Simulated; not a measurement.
# Au5Y, r2SCAN: a self-consistent calculation at fixed positions

Program: an electronic-structure code (development build), plane waves with its own PAW datasets. The cell is a known structure type with other elements put in, then strained and with its atoms displaced. It was generated, and needn't be a real material.

## Input

Lengths are in Å, energies in eV and positions fractional. Keys for the starting density, mixing and convergence are left out.

```yaml
crystal:
  lattice:
    - [2.761939, 4.780662, 0.017964]
    - [-2.836645, 4.823793, 0.023445]
    - [-0.004569, 0.019932, 4.617889]
  atoms:
    - { symbol: Au, position: [0.525471, 0.48528, 0.525675] }
    - { symbol: Au, position: [0.498957, 0.991209, 0.492559] }
    - { symbol: Au, position: [0.985694, 0.508653, 0.488279] }
    - { symbol: "Y", position: [0.979332, 0.009752, 0.021349] }
    - { symbol: Au, position: [0.329508, 0.323518, 0.989233] }
    - { symbol: Au, position: [0.658423, 0.679523, 0.995043] }
kpoints:
  mp_grid: { grid: [4, 4, 4], shift: [0.0, 0.0, 0.5] }
magnetization:
  spin_polarized: false
scf:
  occupations: { method: fermi_dirac }
  lower_state_search: "off"
hamiltonian:
  pseudopotentials: { kind: paw }
  xc: r2scan
basis:
  ecutwfc: 500
```

## Result

- Free energy: -69679.2789 eV per cell, -11613.2131 eV per atom (its zero depends on the PAW datasets)
- Energy extrapolated to zero smearing: -69679.2238 eV per cell
- Valence electrons: 106
- k-points at the start of the run: 32
- Spin: not polarised

Electrons near each atom are the smooth valence density's integral over a sphere (radii in Å: Au 1.40, Y 1.40). The spheres may overlap, only waves up to 11 Å⁻¹ are summed, and the values aren't ionic charges.

| Atom | Electrons |
|---|---|
| Au 1 | 17.96 |
| Au 2 | 17.95 |
| Au 3 | 17.96 |
| Y 4 | 8.59 |
| Au 5 | 17.91 |
| Au 6 | 17.96 |

Long-wave Fourier components of the smooth valence density, as its integral over the cell times exp(-iG·r), in electrons:

| h k l | d, Å | Re | Im |
|---|---|---|---|
| 0 1 0 | 4.869 | -21.6 | -0.10 |
| 1 0 0 | 4.804 | -23.8 | 4.18 |
| 1 1 0 | 4.802 | -25.1 | -2.51 |
| 0 0 1 | 4.618 | -7.65 | 1.12 |
| 0 1 1 | 3.361 | 7.75 | -3.51 |
| 1 1 1 | 3.343 | 4.31 | 4.21 |
| 0 1 -1 | 3.341 | 6.43 | 2.58 |
| 1 0 1 | 3.334 | 5.36 | -6.59 |
| 1 0 -1 | 3.325 | 4.80 | 0.95 |
| 1 1 -1 | 3.314 | 4.76 | -0.07 |
| 1 -1 0 | 2.799 | 15.2 | -1.85 |
| 1 2 0 | 2.798 | 15.5 | -1.35 |
| 2 1 0 | 2.760 | 15.5 | 4.19 |
| 0 2 0 | 2.435 | 20.2 | 1.48 |

This state isn't known to be the ground state.
